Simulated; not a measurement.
# Zr2Ge2, PBE: a self-consistent calculation at fixed positions

Program: an electronic-structure code (development build), plane waves with its own PAW datasets. The cell is a known structure type with other elements put in, then strained and with its atoms displaced. It was generated, and needn't be a real material.

## Input

Lengths are in Å, energies in eV and positions fractional. Keys for the starting density, mixing and convergence are left out.

```yaml
crystal:
  lattice:
    - [3.760495, 0.005679, -0.041808]
    - [1.872767, -4.9818, -0.180652]
    - [0.04163, -0.120749, -3.835163]
  atoms:
    - { symbol: Zr, position: [0.605332, 0.728886, 0.773008] }
    - { symbol: Zr, position: [0.423808, 0.297944, 0.2675] }
    - { symbol: Ge, position: [0.918022, 0.200443, 0.745918] }
    - { symbol: Ge, position: [0.082912, 0.878946, 0.269577] }
kpoints:
  mp_grid: { grid: [5, 4, 5], shift: [0.0, 0.5, 0.5] }
magnetization:
  spin_polarized: false
scf:
  occupations: { method: fermi_dirac }
  lower_state_search: "off"
hamiltonian:
  pseudopotentials: { kind: paw }
  xc: pbe
basis:
  ecutwfc: 420
```

## Result

- Free energy: -16959.9501 eV per cell, -4239.9875 eV per atom (its zero depends on the PAW datasets)
- Energy extrapolated to zero smearing: -16959.9241 eV per cell
- Valence electrons: 52
- k-points at the start of the run: 50
- Spin: not polarised

Electrons near each atom are the smooth valence density's integral over a sphere (radii in Å: Zr 1.40, Ge 1.40). The spheres may overlap, only waves up to 11 Å⁻¹ are summed, and the values aren't ionic charges.

| Atom | Electrons |
|---|---|
| Zr 1 | 10.17 |
| Zr 2 | 10.23 |
| Ge 3 | 13.50 |
| Ge 4 | 13.45 |

Long-wave Fourier components of the smooth valence density, as its integral over the cell times exp(-iG·r), in electrons:

| h k l | d, Å | Re | Im |
|---|---|---|---|
| 0 1 0 | 4.977 | 8.43 | -2.82 |
| 0 0 1 | 3.829 | -1.38 | 0.04 |
| 1 0 0 | 3.522 | 6.46 | 1.03 |
| 1 1 0 | 3.513 | 13.2 | -3.76 |
| 0 1 1 | 3.132 | 3.34 | -2.16 |
| 0 1 -1 | 2.946 | -5.43 | 3.90 |
| 1 1 1 | 2.646 | 15.9 | -4.97 |
| 1 0 -1 | 2.594 | 12.7 | 0.52 |
| 1 0 1 | 2.590 | -15.1 | 1.67 |
| 1 1 -1 | 2.534 | -18.0 | 2.32 |
| 1 -1 0 | 2.493 | 7.06 | 0.10 |
| 0 2 0 | 2.489 | -14.8 | 5.00 |
| 1 2 0 | 2.483 | 9.77 | -2.87 |
| 0 2 1 | 2.150 | 15.1 | -8.32 |

This state isn't known to be the ground state.
